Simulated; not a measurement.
# IBi2HoGa4, PBE: a self-consistent calculation at fixed positions

Program: an electronic-structure code (development build), plane waves with its own PAW datasets. The cell is a known structure type with other elements put in, at an estimated volume. It was generated, and needn't be a real material.

## Input

Lengths are in Å, energies in eV and positions fractional. Keys for the starting density, mixing and convergence are left out.

```yaml
crystal:
  lattice:
    - [4.134392, 0.0, 0.0]
    - [0.0, 4.134392, 0.0]
    - [0.0, 0.0, 10.140001]
  atoms:
    - { symbol: I, position: [0.0, 0.0, 0.5] }
    - { symbol: Bi, position: [0.5, 0.5, 0.7416] }
    - { symbol: Bi, position: [0.5, 0.5, 0.2584] }
    - { symbol: Ho, position: [0.0, 0.0, 0.0] }
    - { symbol: Ga, position: [0.5, 0.0, 0.858] }
    - { symbol: Ga, position: [0.0, 0.5, 0.858] }
    - { symbol: Ga, position: [0.5, 0.0, 0.142] }
    - { symbol: Ga, position: [0.0, 0.5, 0.142] }
kpoints:
  mp_grid: { grid: [4, 4, 2], shift: [0.5, 0.5, 0.0] }
magnetization:
  spin_polarized: false
scf:
  occupations: { method: fermi_dirac, width: 0.0139 }
  lower_state_search: "off"
hamiltonian:
  pseudopotentials: { kind: paw }
  xc: pbe
basis:
  ecutwfc: 420
```

## Result

- Free energy: -58743.9928 eV per cell, -7342.9991 eV per atom (its zero depends on the PAW datasets)
- Energy extrapolated to zero smearing: -58743.9765 eV per cell
- Valence electrons: 120
- k-points at the start of the run: 6
- Spin: not polarised

Electrons near each atom are the smooth valence density's integral over a sphere (radii in Å: I 1.40, Bi 1.40, Ho 1.40, Ga 1.40). The spheres may overlap, only waves up to 11 Å⁻¹ are summed, and the values aren't ionic charges.

| Atom | Electrons |
|---|---|
| I 1 | 15.05 |
| Bi 2 | 13.25 |
| Bi 3 | 13.25 |
| Ho 4 | 19.91 |
| Ga 5 | 12.74 |
| Ga 6 | 12.74 |
| Ga 7 | 12.74 |
| Ga 8 | 12.74 |

Long-wave Fourier components of the smooth valence density, as its integral over the cell times exp(-iG·r), in electrons:

| h k l | d, Å | Re | Im |
|---|---|---|---|
| 0 0 1 | 10.140 | 33.7 | 0.00 |
| 0 0 2 | 5.070 | -0.77 | 0.00 |
| 0 1 0 | 4.134 | 8.48 | 0.00 |
| 1 0 0 | 4.134 | 8.48 | 0.00 |
| 0 1 1 | 3.828 | 4.70 | 0.00 |
| 0 1 -1 | 3.828 | 4.70 | 0.00 |
| 1 0 1 | 3.828 | 4.70 | 0.00 |
| 1 0 -1 | 3.828 | 4.70 | 0.00 |
| 0 0 3 | 3.380 | -28.2 | 0.00 |
| 0 1 2 | 3.204 | 41.7 | 0.00 |
| 0 1 -2 | 3.204 | 41.7 | 0.00 |
| 1 0 2 | 3.204 | 41.7 | 0.00 |
| 1 0 -2 | 3.204 | 41.7 | 0.00 |
| 1 1 0 | 2.924 | 2.77 | 0.00 |

This state isn't known to be the ground state.
